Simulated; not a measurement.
# SiGe, revPBE: a self-consistent calculation at fixed positions

Program: an electronic-structure code (development build), plane waves with its own PAW datasets. The cell is a known structure type with other elements put in, at an estimated volume, with no exact symmetry. It was generated, and needn't be a real material.

## Input

Lengths are in Å, energies in eV and positions fractional. Keys for the starting density, mixing and convergence are left out.

```yaml
crystal:
  lattice:
    - [0.11233184, 2.49930133, 2.58027595]
    - [2.72483674, 0.07807219, 2.61453459]
    - [2.69138957, 2.50011381, 0.11151836]
  atoms:
    - { symbol: Si, position: [0.006278, 0.999745, 0.984909] }
    - { symbol: Ge, position: [0.237635, 0.251107, 0.275874] }
kpoints:
  mp_grid: { grid: [6, 6, 6], shift: [0.5, 0.5, 0.5] }
magnetization:
  spin_polarized: false
scf:
  occupations: { method: cold, width: 0.2073 }
  lower_state_search: "off"
hamiltonian:
  pseudopotentials: { kind: paw }
  xc: revpbe
basis:
  ecutwfc: 420
```

## Result

- Free energy: -4935.4827 eV per cell, -2467.7413 eV per atom (its zero depends on the PAW datasets)
- Energy extrapolated to zero smearing: -4935.4827 eV per cell
- Valence electrons: 18
- k-points at the start of the run: 108
- Spin: not polarised

Electrons near each atom are the smooth valence density's integral over a sphere (radii in Å: Si 1.40, Ge 1.40). The spheres may overlap, only waves up to 11 Å⁻¹ are summed, and the values aren't ionic charges.

| Atom | Electrons |
|---|---|
| Si 1 | 4.15 |
| Ge 2 | 13.85 |

Long-wave Fourier components of the smooth valence density, as its integral over the cell times exp(-iG·r), in electrons:

| h k l | d, Å | Re | Im |
|---|---|---|---|
| 1 1 1 | 3.056 | 2.11 | 9.91 |
| 0 1 0 | 2.932 | 1.01 | -9.64 |
| 1 0 0 | 2.889 | 1.76 | -9.56 |
| 0 0 1 | 2.886 | -0.53 | -9.33 |
| 0 1 1 | 2.648 | -8.15 | 1.60 |
| 1 1 0 | 2.538 | -8.12 | -0.63 |
| 1 0 1 | 2.459 | -8.00 | 0.78 |
| 1 2 1 | 1.885 | 6.86 | -0.68 |
| 1 1 2 | 1.829 | 6.42 | -1.71 |
| 2 1 1 | 1.793 | 6.56 | -0.09 |
| 1 0 -1 | 1.784 | 6.23 | 1.58 |
| 1 -1 0 | 1.776 | 6.42 | 0.56 |
| 0 1 -1 | 1.740 | 6.17 | 1.01 |
| 1 2 2 | 1.623 | -1.82 | -5.75 |

This state isn't known to be the ground state.
